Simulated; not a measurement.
# Ag4Cu4O8, PBE +U: a self-consistent calculation at fixed positions

Program: an electronic-structure code (development build), plane waves with its own PAW datasets. The cell is a known structure type with other elements put in, at an estimated volume. It was generated, and needn't be a real material. It carries a charge of -1 e.

## Input

Lengths are in Å, energies in eV and positions fractional. Keys for the starting density, mixing and convergence are left out.

```yaml
crystal:
  lattice:
    - [1.42455275, 2.46740037, 0.0]
    - [-1.42455275, 2.46740037, 11.19453526]
    - [2.8491055, 0.0, 11.19453526]
  atoms:
    - { symbol: Ag, position: [0.375, 0.2917, 0.9583] }
    - { symbol: Ag, position: [0.875, 0.7917, 0.4583] }
    - { symbol: Ag, position: [0.12495, 0.20835, 0.54165] }
    - { symbol: Ag, position: [0.62495, 0.70835, 0.04165] }
    - { symbol: Cu, position: [0.0, 0.0, 0.0], spin: 1.0 }
    - { symbol: Cu, position: [0.5, 0.5, 0.5], spin: 1.0 }
    - { symbol: Cu, position: [0.25, 0.75, 0.75], spin: 1.0 }
    - { symbol: Cu, position: [0.75, 0.25, 0.25], spin: 1.0 }
    - { symbol: O, position: [0.46175, 0.20495, 0.87155] }
    - { symbol: O, position: [0.96175, 0.70495, 0.37155] }
    - { symbol: O, position: [0.2117, 0.1216, 0.4549] }
    - { symbol: O, position: [0.7117, 0.6216, 0.9549] }
    - { symbol: O, position: [0.28825, 0.37845, 0.04505] }
    - { symbol: O, position: [0.78825, 0.87845, 0.54505] }
    - { symbol: O, position: [0.0383, 0.2951, 0.6284] }
    - { symbol: O, position: [0.5383, 0.7951, 0.1284] }
kpoints:
  mp_grid: { grid: [6, 4, 4], shift: [0.5, 0.5, 0.5] }
magnetization:
  spin_polarized: true
scf:
  occupations: { method: fermi_dirac, width: 0.0134 }
hamiltonian:
  pseudopotentials: { kind: paw }
  xc: pbe
  hubbard:
    projectors: all-electron-ortho-atomic
    sites: [{ species: Cu, l: d, u_eff: 3.99 }]
total_charge: -1
basis:
  ecutwfc: 420
```

## Result

- Free energy: -61361.1696 eV per cell, -3835.0731 eV per atom (its zero depends on the PAW datasets)
- Energy extrapolated to zero smearing: -61361.1692 eV per cell
- Valence electrons: 201
- k-points at the start of the run: 48
- Spin: collinear

Electrons near each atom are the smooth valence density's integral over a sphere (radii in Å: Ag 1.40, Cu 1.40, O 0.95). The spheres may overlap, only waves up to 11 Å⁻¹ are summed, and the values aren't ionic charges. The spin moments are the program's own, from other spheres that don't overlap.

| Atom | Electrons | Spin moment, μB |
|---|---|---|
| Ag 1 | 18.65 | 0.08 |
| Ag 2 | 18.65 | 0.08 |
| Ag 3 | 18.65 | 0.08 |
| Ag 4 | 18.65 | 0.08 |
| Cu 5 | 20.64 | 0.84 |
| Cu 6 | 20.64 | 0.84 |
| Cu 7 | 20.65 | 0.84 |
| Cu 8 | 20.65 | 0.84 |
| O 9 | 5.86 | 0.37 |
| O 10 | 5.86 | 0.37 |
| O 11 | 5.86 | 0.37 |
| O 12 | 5.86 | 0.37 |
| O 13 | 5.86 | 0.37 |
| O 14 | 5.86 | 0.37 |
| O 15 | 5.86 | 0.37 |
| O 16 | 5.86 | 0.37 |

Long-wave Fourier components of the smooth valence density, as the integral over the cell of the density times exp(-iG·r), in electrons:

| h k l | d, Å | Re | Im |
|---|---|---|---|
| 0 2 2 | 5.597 | 27.9 | 0.00 |
| 0 4 4 | 2.799 | 92.3 | 0.00 |
| 1 1 0 | 2.467 | 15.7 | 0.00 |
| 0 1 -1 | 2.467 | 15.7 | 0.01 |
| 1 0 1 | 2.467 | 15.7 | -0.01 |
| 1 0 -1 | 2.410 | -48.1 | 0.00 |
| 1 2 1 | 2.410 | 48.0 | 0.00 |
| 0 0 2 | 2.410 | 48.0 | 0.02 |
| 1 1 2 | 2.410 | -48.0 | -0.01 |
| 0 2 0 | 2.410 | -48.0 | 0.02 |
| 1 -1 0 | 2.410 | 48.0 | 0.02 |
| 1 3 2 | 2.258 | 60.9 | 0.00 |
| 1 -1 -2 | 2.258 | 60.9 | 0.00 |
| 0 1 3 | 2.258 | 60.9 | 0.00 |

This state isn't known to be the ground state.
